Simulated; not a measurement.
# La4Mg2InGe4, a composed functional: a self-consistent calculation at fixed positions

Program: an electronic-structure code (development build), plane waves with its own PAW datasets. The cell is a known structure type with other elements put in, at an estimated volume, with no exact symmetry. It was generated, and needn't be a real material.

## Input

Lengths are in Å, energies in eV and positions fractional. Keys for the starting density, mixing and convergence are left out.

```yaml
crystal:
  lattice:
    - [0.03045953, 4.39691146, 0.04423161]
    - [7.72709798, -2.14248685, -0.18844255]
    - [2.26962256, -0.05525897, -6.794519]
  atoms:
    - { symbol: La, position: [0.339947, 0.694753, 0.947707] }
    - { symbol: La, position: [0.652544, 0.30893, 0.057199] }
    - { symbol: La, position: [0.594384, 0.176687, 0.621144] }
    - { symbol: La, position: [0.409023, 0.833504, 0.371438] }
    - { symbol: Mg, position: [0.21325, 0.433874, 0.375682] }
    - { symbol: Mg, position: [0.781468, 0.560811, 0.628533] }
    - { symbol: In, position: [0.994423, 0.999425, 0.002404] }
    - { symbol: Ge, position: [0.066877, 0.129628, 0.338582] }
    - { symbol: Ge, position: [0.926949, 0.869626, 0.653797] }
    - { symbol: Ge, position: [0.219088, 0.425076, 0.714662] }
    - { symbol: Ge, position: [0.801353, 0.578763, 0.280637] }
kpoints:
  mp_grid: { grid: [4, 3, 3], shift: [0.0, 0.5, 0.5] }
magnetization:
  spin_polarized: false
scf:
  occupations: { method: fermi_dirac }
  lower_state_search: "off"
hamiltonian:
  pseudopotentials: { kind: paw }
  xc: { exchange: rpw86, correlation: lda }
basis:
  ecutwfc: 420
```

## Result

- Free energy: -52529.1369 eV per cell, -4775.3761 eV per atom (its zero depends on the PAW datasets)
- Energy extrapolated to zero smearing: -52529.0283 eV per cell
- Valence electrons: 133
- k-points at the start of the run: 19
- Spin: not polarised

Electrons near each atom are the smooth valence density's integral over a sphere (radii in Å: La 1.40, Mg 1.40, In 1.40, Ge 1.40). The spheres may overlap, only waves up to 11 Å⁻¹ are summed, and the values aren't ionic charges.

| Atom | Electrons |
|---|---|
| La 1 | 8.41 |
| La 2 | 8.42 |
| La 3 | 8.45 |
| La 4 | 8.45 |
| Mg 5 | 9.63 |
| Mg 6 | 9.63 |
| In 7 | 11.66 |
| Ge 8 | 13.36 |
| Ge 9 | 13.32 |
| Ge 10 | 13.42 |
| Ge 11 | 13.41 |

Long-wave Fourier components of the smooth valence density, as its integral over the cell times exp(-iG·r), in electrons:

| h k l | d, Å | Re | Im |
|---|---|---|---|
| 0 1 0 | 7.290 | -8.44 | -0.12 |
| 0 0 1 | 6.743 | -16.7 | -0.96 |
| 0 1 1 | 6.076 | 3.03 | -0.47 |
| 0 1 -1 | 4.282 | 11.6 | 1.37 |
| 1 0 0 | 4.232 | 22.0 | 0.37 |
| 1 -1 0 | 4.185 | 20.4 | -0.11 |
| 0 2 1 | 3.785 | -23.0 | -0.62 |
| 1 -1 -1 | 3.758 | -1.81 | -1.15 |
| 1 0 1 | 3.717 | -3.69 | -1.63 |
| 0 2 0 | 3.645 | 16.6 | 0.71 |
| 0 1 2 | 3.550 | 18.7 | 0.64 |
| 1 0 -1 | 3.466 | -5.50 | 1.72 |
| 1 -1 1 | 3.383 | -6.88 | 0.91 |
| 0 0 2 | 3.372 | -11.9 | -1.45 |

This state isn't known to be the ground state.
